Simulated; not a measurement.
# Mg4Pt2Si2, PBE: a self-consistent calculation at fixed positions

Program: an electronic-structure code (development build), plane waves with its own PAW datasets. The cell is a slab in vacuum. It was generated, and needn't be a real material.

## Input

Lengths are in Å, energies in eV and positions fractional. Keys for the starting density, mixing and convergence are left out.

```yaml
crystal:
  lattice:
    - [9.73735, 0.0, 0.0]
    - [-0.74556, -4.120479, 0.0]
    - [0.0, 0.0, 19.76532133]
  atoms:
    - { symbol: Mg, position: [0.475485, 0.58568, 0.50875244] }
    - { symbol: Mg, position: [0.012879, 0.856844, 0.48101923] }
    - { symbol: Mg, position: [0.759745, 0.707579, 0.56455965] }
    - { symbol: Mg, position: [0.287959, 0.962417, 0.54086312] }
    - { symbol: Pt, position: [0.20444, 0.447838, 0.45836177] }
    - { symbol: Pt, position: [0.724835, 0.68844, 0.43004613] }
    - { symbol: Si, position: [0.106064, 0.369072, 0.56995387] }
    - { symbol: Si, position: [0.670453, 0.148531, 0.48479568] }
kpoints:
  mp_grid: { grid: [2, 5, 1], shift: [0.0, 0.0, 0.0] }
magnetization:
  spin_polarized: false
scf:
  occupations: { method: fermi_dirac, width: 0.109 }
  lower_state_search: "off"
hamiltonian:
  pseudopotentials: { kind: paw }
  xc: pbe
efield:
  axis: 3
  dipole_correction: true
  amplitude: -0.159
basis:
  ecutwfc: 420
```

## Result

- Free energy: -34009.9352 eV per cell, -4251.2419 eV per atom (its zero depends on the PAW datasets)
- Energy extrapolated to zero smearing: -34009.8646 eV per cell
- Valence electrons: 84
- k-points at the start of the run: 6
- Spin: not polarised

Electrons near each atom are the smooth valence density's integral over a sphere (radii in Å: Mg 1.40, Pt 1.40, Si 1.40). The spheres may overlap, only waves up to 11 Å⁻¹ are summed, and the values aren't ionic charges.

| Atom | Electrons |
|---|---|
| Mg 1 | 8.95 |
| Mg 2 | 8.87 |
| Mg 3 | 8.87 |
| Mg 4 | 8.99 |
| Pt 5 | 16.96 |
| Pt 6 | 16.98 |
| Si 7 | 3.09 |
| Si 8 | 3.35 |

Long-wave Fourier components of the smooth valence density, as its integral over the cell times exp(-iG·r), in electrons:

| h k l | d, Å | Re | Im |
|---|---|---|---|
| 0 0 1 | 19.765 | -78.9 | -5.09 |
| 0 0 2 | 9.883 | 65.2 | 9.26 |
| 1 0 0 | 9.582 | 1.64 | -0.60 |
| 1 0 1 | 8.622 | 1.36 | 1.18 |
| 1 0 -1 | 8.622 | -4.19 | 2.61 |
| 1 0 2 | 6.879 | -3.60 | -3.47 |
| 1 0 -2 | 6.879 | 5.24 | -7.17 |
| 0 0 3 | 6.588 | -46.3 | -11.7 |
| 1 0 3 | 5.429 | 4.23 | 6.12 |
| 1 0 -3 | 5.429 | -4.40 | 13.3 |
| 0 0 4 | 4.941 | 26.6 | 12.1 |
| 2 0 0 | 4.791 | -26.4 | -10.9 |
| 2 0 1 | 4.656 | 18.9 | 13.7 |
| 2 0 -1 | 4.656 | 28.4 | 6.29 |

This state isn't known to be the ground state.
